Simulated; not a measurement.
# Cs4Si2P4F, r2SCAN: a self-consistent calculation at fixed positions

Program: an electronic-structure code (development build), plane waves with its own PAW datasets. The cell is a crystal's, with a point defect. It was generated, and needn't be a real material.

## Input

Lengths are in Å, energies in eV and positions fractional. Keys for the starting density, mixing and convergence are left out.

```yaml
crystal:
  lattice:
    - [0.113624, 0.0038, 6.256841]
    - [7.095694, -3.693238, 3.255665]
    - [7.002811, 3.732504, -2.9966]
  atoms:
    - { symbol: Cs, position: [0.32669, 0.038114, 0.637137] }
    - { symbol: Cs, position: [0.693749, 0.984588, 0.331893] }
    - { symbol: Cs, position: [0.219999, 0.661404, 0.039795] }
    - { symbol: Cs, position: [0.837193, 0.305265, 0.955341] }
    - { symbol: Si, position: [0.239578, 0.52887, 0.49681] }
    - { symbol: Si, position: [0.723401, 0.520453, 0.490293] }
    - { symbol: P, position: [0.329948, 0.738252, 0.415499] }
    - { symbol: P, position: [0.61459, 0.296292, 0.503274] }
    - { symbol: P, position: [0.114707, 0.439621, 0.719987] }
    - { symbol: P, position: [0.878758, 0.538083, 0.263315] }
    - { symbol: F, position: [0.637075, 0.68899, 0.631037] }
kpoints:
  mp_grid: { grid: [4, 3, 3], shift: [0.5, 0.0, 0.5] }
magnetization:
  spin_polarized: false
scf:
  occupations: { method: fermi_dirac }
  lower_state_search: "off"
hamiltonian:
  pseudopotentials: { kind: paw }
  xc: r2scan
basis:
  ecutwfc: 500
```

## Result

- Free energy: -27871.0193 eV per cell, -2533.7290 eV per atom (its zero depends on the PAW datasets)
- Energy extrapolated to zero smearing: -27870.9521 eV per cell
- Valence electrons: 71
- k-points at the start of the run: 18
- Spin: not polarised

Electrons near each atom are the smooth valence density's integral over a sphere (radii in Å: Cs 1.40, Si 1.40, P 1.39, F 0.96). The spheres may overlap, only waves up to 11 Å⁻¹ are summed, and the values aren't ionic charges.

| Atom | Electrons |
|---|---|
| Cs 1 | 6.71 |
| Cs 2 | 6.71 |
| Cs 3 | 6.72 |
| Cs 4 | 6.71 |
| Si 5 | 3.81 |
| Si 6 | 3.94 |
| P 7 | 5.16 |
| P 8 | 4.61 |
| P 9 | 4.70 |
| P 10 | 4.46 |
| F 11 | 6.77 |

Long-wave Fourier components of the smooth valence density, as its integral over the cell times exp(-iG·r), in electrons:

| h k l | d, Å | Re | Im |
|---|---|---|---|
| 0 1 1 | 7.046 | 2.13 | -6.04 |
| 0 0 1 | 6.587 | -14.1 | 2.03 |
| 0 1 0 | 6.557 | -10.5 | 5.10 |
| 1 1 0 | 5.795 | -1.21 | -5.66 |
| 1 0 -1 | 5.640 | 7.89 | -0.94 |
| 1 0 0 | 4.787 | -4.02 | 3.76 |
| 1 1 -1 | 4.782 | -2.39 | 7.55 |
| 1 1 1 | 4.019 | 15.5 | -1.44 |
| 1 2 0 | 4.002 | -1.82 | 1.23 |
| 0 1 2 | 3.980 | -0.46 | 0.82 |
| 0 2 1 | 3.960 | -6.43 | -1.62 |
| 1 0 -2 | 3.913 | 3.14 | -6.09 |
| 1 -1 -1 | 3.903 | -9.07 | -2.72 |
| 1 2 1 | 3.823 | -2.09 | 3.46 |

This state isn't known to be the ground state.
